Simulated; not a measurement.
# Sm2Sb6, PBE +U: a self-consistent calculation at fixed positions

Program: an electronic-structure code (development build), plane waves with its own PAW datasets. The cell is a known structure type with other elements put in, at an estimated volume. It was generated, and needn't be a real material.

## Input

Lengths are in Å, energies in eV and positions fractional. Keys for the starting density, mixing and convergence are left out.

```yaml
crystal:
  lattice:
    - [4.73093761, 0.0, 4.73093761]
    - [0.0, 4.73093761, 0.0]
    - [4.73093761, 0.0, -4.73093761]
  atoms:
    - { symbol: Sm, position: [0.0, 0.0, 0.0], spin: 5.0 }
    - { symbol: Sm, position: [0.5, 0.0, 0.5], spin: -5.0 }
    - { symbol: Sb, position: [0.25, 0.5, 0.75] }
    - { symbol: Sb, position: [0.75, 0.5, 0.25] }
    - { symbol: Sb, position: [0.0, 0.0, 0.5] }
    - { symbol: Sb, position: [0.5, 0.0, 0.0] }
    - { symbol: Sb, position: [0.25, 0.5, 0.25] }
    - { symbol: Sb, position: [0.75, 0.5, 0.75] }
kpoints:
  mp_grid: { grid: [3, 4, 3], shift: [0.5, 0.5, 0.5] }
magnetization:
  spin_polarized: true
scf:
  occupations: { method: fermi_dirac, width: 0.1465 }
hamiltonian:
  pseudopotentials: { kind: paw }
  xc: pbe
  hubbard:
    projectors: all-electron-ortho-atomic
    sites: [{ species: Sm, l: f, u_eff: 5.76 }]
basis:
  ecutwfc: 420
```

## Result

- Free energy: -55398.5825 eV per cell, -6924.8228 eV per atom (its zero depends on the PAW datasets)
- Energy extrapolated to zero smearing: -55398.4380 eV per cell
- Valence electrons: 122
- k-points at the start of the run: 18 (the crystal's symmetry wasn't imposed)
- Spin: collinear
- Total spin moment of the cell: about 0.0 μB

Electrons near each atom are the smooth valence density's integral over a sphere (radii in Å: Sm 1.40, Sb 1.40). The spheres may overlap, only waves up to 11 Å⁻¹ are summed, and the values aren't ionic charges. The spin moments are the program's own, from other spheres that don't overlap.

| Atom | Electrons | Spin moment, μB |
|---|---|---|
| Sm 1 | 13.88 | 5.88 |
| Sm 2 | 13.88 | -5.88 |
| Sb 3 | 13.05 | 0.00 |
| Sb 4 | 13.05 | 0.00 |
| Sb 5 | 13.06 | 0.00 |
| Sb 6 | 13.06 | 0.00 |
| Sb 7 | 13.05 | 0.00 |
| Sb 8 | 13.05 | 0.00 |

Long-wave Fourier components of the smooth valence density, as its integral over the cell times exp(-iG·r), in electrons:

| h k l | d, Å | Re | Im |
|---|---|---|---|
| 0 1 0 | 4.731 | 0.72 | 0.00 |
| 1 0 1 | 4.731 | 0.68 | 0.00 |
| 1 0 -1 | 4.731 | 0.68 | 0.00 |
| 0 0 2 | 3.345 | 0.02 | 0.00 |
| 1 1 1 | 3.345 | 0.03 | 0.00 |
| 1 1 -1 | 3.345 | 0.03 | 0.00 |
| 1 -1 1 | 3.345 | 0.03 | 0.00 |
| 1 -1 -1 | 3.345 | 0.03 | 0.00 |
| 2 0 0 | 3.345 | 0.02 | 0.00 |
| 0 1 2 | 2.731 | 64.9 | 0.00 |
| 0 1 -2 | 2.731 | 64.9 | 0.00 |
| 2 1 0 | 2.731 | 64.9 | 0.00 |
| 2 -1 0 | 2.731 | 64.9 | 0.00 |
| 0 2 0 | 2.365 | 55.9 | 0.00 |

This state isn't known to be the ground state. An open f shell has many self-consistent states, and a run often ends in a higher one.
